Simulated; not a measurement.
# Bi2Er2, PBE: a self-consistent calculation at fixed positions

Program: an electronic-structure code (development build), plane waves with its own PAW datasets. The cell is strained, with displaced atoms. It was generated, and needn't be a real material.

## Input

Lengths are in Å, energies in eV and positions fractional. Keys for the starting density, mixing and convergence are left out.

```yaml
crystal:
  lattice:
    - [-3.080434, -0.001425, 3.060815]
    - [3.085138, -0.001922, 3.06552]
    - [-0.000497, 6.148674, -0.003347]
  atoms:
    - { symbol: Bi, position: [0.013994, 0.997192, 0.025484] }
    - { symbol: Bi, position: [0.499274, 0.487658, 0.49531] }
    - { symbol: Er, position: [0.996864, 0.004258, 0.503435], spin: 3.0 }
    - { symbol: Er, position: [0.486967, 0.483313, 0.995979], spin: -3.0 }
kpoints:
  mp_grid: { grid: [4, 4, 3], shift: [0.0, 0.5, 0.5] }
magnetization:
  spin_polarized: true
scf:
  occupations: { method: cold, width: 0.0497 }
hamiltonian:
  pseudopotentials: { kind: paw }
  xc: pbe
basis:
  ecutwfc: 420
```

## Result

- Free energy: -48970.2831 eV per cell, -12242.5708 eV per atom (its zero depends on the PAW datasets)
- Energy extrapolated to zero smearing: -48970.2811 eV per cell
- Valence electrons: 74
- k-points at the start of the run: 24
- Spin: collinear
- Total spin moment of the cell: about 0.0 μB

Electrons near each atom are the smooth valence density's integral over a sphere (radii in Å: Bi 1.40, Er 1.40). The spheres may overlap, only waves up to 11 Å⁻¹ are summed, and the values aren't ionic charges. The spin moments are the program's own, from other spheres that don't overlap.

| Atom | Electrons | Spin moment, μB |
|---|---|---|
| Bi 1 | 13.12 | -0.01 |
| Bi 2 | 13.12 | 0.01 |
| Er 3 | 19.94 | 2.63 |
| Er 4 | 19.93 | -2.63 |

Long-wave Fourier components of the smooth valence density, as its integral over the cell times exp(-iG·r), in electrons:

| h k l | d, Å | Re | Im |
|---|---|---|---|
| 0 0 1 | 6.149 | -0.16 | -1.50 |
| 0 1 0 | 4.349 | 0.12 | -2.96 |
| 1 0 0 | 4.343 | 0.01 | -2.10 |
| 0 1 -1 | 3.552 | -13.2 | 0.93 |
| 0 1 1 | 3.549 | -13.1 | -1.63 |
| 1 0 -1 | 3.548 | -13.1 | -1.12 |
| 1 0 1 | 3.546 | -13.3 | -3.67 |
| 1 -1 0 | 3.083 | 45.6 | -1.11 |
| 0 0 2 | 3.074 | 45.1 | -1.98 |
| 1 1 0 | 3.063 | 45.1 | 2.70 |
| 1 -1 1 | 2.756 | -0.24 | -1.89 |
| 1 -1 -1 | 2.756 | 0.05 | -0.45 |
| 1 1 -1 | 2.743 | -0.19 | 2.26 |
| 1 1 1 | 2.741 | -0.45 | 0.82 |

This state isn't known to be the ground state. An open f shell has many self-consistent states, and a run often ends in a higher one.
